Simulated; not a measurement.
# AuTb2Si4Sn6, r2SCAN: a self-consistent calculation at fixed positions

Program: an electronic-structure code (development build), plane waves with its own PAW datasets. The cell is a known structure type with other elements put in, then strained and with its atoms displaced. It was generated, and needn't be a real material.

## Input

Lengths are in Å, energies in eV and positions fractional. Keys for the starting density, mixing and convergence are left out.

```yaml
crystal:
  lattice:
    - [2.492205, 3.886831, -0.015326]
    - [-2.21702, 3.727952, -0.065518]
    - [0.110035, -2.725891, 19.126399]
  atoms:
    - { symbol: Au, position: [0.01529, 0.016849, 0.994823] }
    - { symbol: Tb, position: [0.448409, 0.453211, 0.308315] }
    - { symbol: Tb, position: [0.582908, 0.564381, 0.694058] }
    - { symbol: Si, position: [0.176136, 0.127376, 0.404534] }
    - { symbol: Si, position: [0.893529, 0.842517, 0.596569] }
    - { symbol: Sn, position: [0.672475, 0.661026, 0.049754] }
    - { symbol: Sn, position: [0.327883, 0.307817, 0.95713] }
    - { symbol: Sn, position: [0.838574, 0.769043, 0.436875] }
    - { symbol: Sn, position: [0.186485, 0.173802, 0.559554] }
    - { symbol: Si, position: [0.729588, 0.76694, 0.204343] }
    - { symbol: Si, position: [0.264137, 0.283639, 0.797134] }
    - { symbol: Sn, position: [0.037212, 0.05829, 0.149509] }
    - { symbol: Sn, position: [0.926009, 0.948171, 0.839931] }
kpoints:
  mp_grid: { grid: [5, 5, 1], shift: [0.0, 0.5, 0.5] }
magnetization:
  spin_polarized: false
scf:
  occupations: { method: gaussian, width: 0.1664 }
  lower_state_search: standard
hamiltonian:
  pseudopotentials: { kind: paw }
  xc: r2scan
basis:
  ecutwfc: 500
```

## Result

- Free energy: -71853.3037 eV per cell, -5527.1772 eV per atom (its zero depends on the PAW datasets)
- Valence electrons: 157
- Spin: not polarised

Electrons near each atom are the smooth valence density's integral over a sphere (radii in Å: Au 1.40, Tb 1.40, Si 1.40, Sn 1.40). The spheres may overlap, only waves up to 11 Å⁻¹ are summed, and the values aren't ionic charges.

| Atom | Electrons |
|---|---|
| Au 1 | 18.11 |
| Tb 2 | 16.70 |
| Tb 3 | 16.69 |
| Si 4 | 3.24 |
| Si 5 | 3.22 |
| Sn 6 | 12.30 |
| Sn 7 | 12.34 |
| Sn 8 | 12.28 |
| Sn 9 | 12.27 |
| Si 10 | 3.12 |
| Si 11 | 3.15 |
| Sn 12 | 12.21 |
| Sn 13 | 12.21 |

Long-wave Fourier components of the smooth valence density, as its integral over the cell times exp(-iG·r), in electrons:

| h k l | d, Å | Re | Im |
|---|---|---|---|
| 0 0 1 | 19.093 | 17.8 | 0.38 |
| 0 0 2 | 9.546 | 18.9 | 0.47 |
| 0 0 3 | 6.364 | 24.9 | -2.63 |
| 0 0 4 | 4.773 | 11.1 | -0.90 |
| 1 0 0 | 4.120 | 9.78 | 2.00 |
| 1 0 -1 | 4.082 | 16.5 | -1.25 |
| 1 0 1 | 3.975 | 11.6 | 1.11 |
| 1 0 -2 | 3.874 | 22.5 | -5.48 |
| 0 1 0 | 3.861 | 6.12 | 0.01 |
| 0 1 -1 | 3.857 | 18.0 | -6.77 |
| 0 0 5 | 3.819 | 6.53 | 3.74 |
| 1 1 -1 | 3.797 | 11.7 | 1.12 |
| 1 1 0 | 3.756 | 18.1 | -6.19 |
| 0 1 1 | 3.715 | 17.1 | -1.79 |

This state isn't known to be the ground state.
